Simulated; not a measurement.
# Si2Se2Hf2, PBE: a self-consistent calculation at fixed positions

Program: an electronic-structure code (development build), plane waves with its own PAW datasets. The cell is a known structure type with other elements put in, then strained and with its atoms displaced. It was generated, and needn't be a real material.

## Input

Lengths are in Å, energies in eV and positions fractional. Keys for the starting density, mixing and convergence are left out.

```yaml
crystal:
  lattice:
    - [3.683937, -0.016911, -0.02671]
    - [-0.016911, 3.664045, -0.030502]
    - [-0.061615, -0.070364, 8.379726]
  atoms:
    - { symbol: Si, position: [0.097132, 0.957995, 0.997035] }
    - { symbol: Si, position: [0.487365, 0.487647, 0.997048] }
    - { symbol: Se, position: [0.474811, 0.000402, 0.619064] }
    - { symbol: Se, position: [0.020637, 0.504952, 0.383931] }
    - { symbol: Hf, position: [0.488404, 0.988901, 0.272882] }
    - { symbol: Hf, position: [0.964893, 0.451481, 0.720589] }
kpoints:
  mp_grid: { grid: [5, 5, 2], shift: [0.5, 0.5, 0.0] }
magnetization:
  spin_polarized: false
scf:
  occupations: { method: fermi_dirac }
  lower_state_search: "off"
hamiltonian:
  pseudopotentials: { kind: paw }
  xc: pbe
basis:
  ecutwfc: 420
```

## Result

- Free energy: -43657.2123 eV per cell, -7276.2021 eV per atom (its zero depends on the PAW datasets)
- Energy extrapolated to zero smearing: -43657.1930 eV per cell
- Valence electrons: 92
- k-points at the start of the run: 26
- Spin: not polarised

Electrons near each atom are the smooth valence density's integral over a sphere (radii in Å: Si 1.40, Se 1.40, Hf 1.40). The spheres may overlap, only waves up to 11 Å⁻¹ are summed, and the values aren't ionic charges.

| Atom | Electrons |
|---|---|
| Si 1 | 3.52 |
| Si 2 | 3.51 |
| Se 3 | 15.30 |
| Se 4 | 15.27 |
| Hf 5 | 23.93 |
| Hf 6 | 23.97 |

Long-wave Fourier components of the smooth valence density, as its integral over the cell times exp(-iG·r), in electrons:

| h k l | d, Å | Re | Im |
|---|---|---|---|
| 0 0 1 | 8.378 | -23.4 | 0.17 |
| 0 0 2 | 4.189 | -32.5 | -1.50 |
| 1 0 0 | 3.683 | -0.66 | -1.82 |
| 0 1 0 | 3.663 | 0.80 | -3.84 |
| 1 0 -1 | 3.390 | 4.02 | -19.8 |
| 0 1 -1 | 3.378 | -6.39 | 21.0 |
| 1 0 1 | 3.354 | -6.24 | 21.5 |
| 0 1 1 | 3.336 | 7.73 | -19.1 |
| 0 0 3 | 2.793 | 29.6 | 0.70 |
| 1 0 -2 | 2.787 | -0.36 | -13.1 |
| 0 1 -2 | 2.781 | 0.96 | 14.1 |
| 1 0 2 | 2.746 | 2.30 | 6.86 |
| 0 1 2 | 2.735 | -3.98 | -6.56 |
| 1 -1 0 | 2.610 | -49.8 | 0.15 |

This state isn't known to be the ground state.
